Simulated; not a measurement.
# Cl8Li4Zn2Br, a composed functional: a self-consistent calculation at fixed positions

Program: an electronic-structure code (development build), plane waves with its own PAW datasets. The cell is a crystal's, with a point defect. It was generated, and needn't be a real material.

## Input

Lengths are in Å, energies in eV and positions fractional. Keys for the starting density, mixing and convergence are left out.

```yaml
crystal:
  lattice:
    - [-0.087669, 4.861415, 5.007743]
    - [5.332094, -0.225349, 5.145422]
    - [5.307854, 4.974854, -0.201108]
  atoms:
    - { symbol: Cl, position: [0.240295, 0.243346, 0.225787] }
    - { symbol: Cl, position: [0.251787, 0.729801, 0.750068] }
    - { symbol: Cl, position: [0.264998, 0.241386, 0.743948] }
    - { symbol: Cl, position: [0.724977, 0.239332, 0.763847] }
    - { symbol: Cl, position: [0.730921, 0.2578, 0.284228] }
    - { symbol: Cl, position: [0.744133, 0.762495, 0.734444] }
    - { symbol: Cl, position: [0.263037, 0.75296, 0.241605] }
    - { symbol: Cl, position: [0.739408, 0.748524, 0.253384] }
    - { symbol: Li, position: [0.490872, 0.531346, 0.495632] }
    - { symbol: Li, position: [0.995167, 0.50414, 0.51778] }
    - { symbol: Li, position: [0.49774, 0.500482, 0.998782] }
    - { symbol: Li, position: [0.543817, 0.997466, 0.46259] }
    - { symbol: Zn, position: [0.106662, 0.138681, 0.140872] }
    - { symbol: Zn, position: [0.869191, 0.866092, 0.855229] }
    - { symbol: Br, position: [0.471432, 0.936177, 0.22933] }
kpoints:
  mp_grid: { grid: [3, 3, 3], shift: [0.5, 0.0, 0.0] }
magnetization:
  spin_polarized: false
scf:
  occupations: { method: fermi_dirac }
  lower_state_search: "off"
hamiltonian:
  pseudopotentials: { kind: paw }
  xc: { exchange: { b88: 0.48, pbe: 0.52 }, correlation: lyp }
basis:
  ecutwfc: 420
```

## Result

- Free energy: -18920.5953 eV per cell, -1261.3730 eV per atom (its zero depends on the PAW datasets)
- Energy extrapolated to zero smearing: -18920.5366 eV per cell
- Valence electrons: 99
- k-points at the start of the run: 14
- Spin: not polarised

Electrons near each atom are the smooth valence density's integral over a sphere (radii in Å: Cl 1.28, Li 1.40, Zn 1.40, Br 1.40). The spheres may overlap, only waves up to 11 Å⁻¹ are summed, and the values aren't ionic charges.

| Atom | Electrons |
|---|---|
| Cl 1 | 6.82 |
| Cl 2 | 6.29 |
| Cl 3 | 6.24 |
| Cl 4 | 6.27 |
| Cl 5 | 6.30 |
| Cl 6 | 6.42 |
| Cl 7 | 6.39 |
| Cl 8 | 6.97 |
| Li 9 | 2.84 |
| Li 10 | 2.53 |
| Li 11 | 2.55 |
| Li 12 | 3.03 |
| Zn 13 | 12.09 |
| Zn 14 | 11.74 |
| Br 15 | 7.67 |

Long-wave Fourier components of the smooth valence density, as its integral over the cell times exp(-iG·r), in electrons:

| h k l | d, Å | Re | Im |
|---|---|---|---|
| 0 1 0 | 6.142 | 14.7 | 2.41 |
| 0 0 1 | 6.102 | 8.75 | -5.20 |
| 1 0 0 | 5.913 | 2.42 | 0.58 |
| 1 1 1 | 5.783 | -19.6 | 2.56 |
| 0 1 1 | 5.362 | -0.78 | -5.68 |
| 1 1 0 | 5.168 | -4.83 | -1.27 |
| 1 0 1 | 5.022 | -2.77 | 2.09 |
| 1 0 -1 | 3.746 | 18.4 | -5.38 |
| 0 1 -1 | 3.728 | 17.3 | 2.84 |
| 1 -1 0 | 3.707 | 14.3 | 3.50 |
| 1 2 1 | 3.697 | -21.3 | 1.43 |
| 1 1 2 | 3.626 | -15.2 | 4.68 |
| 2 1 1 | 3.487 | -14.8 | -3.43 |
| 0 2 1 | 3.232 | -14.3 | -1.43 |

This state isn't known to be the ground state.
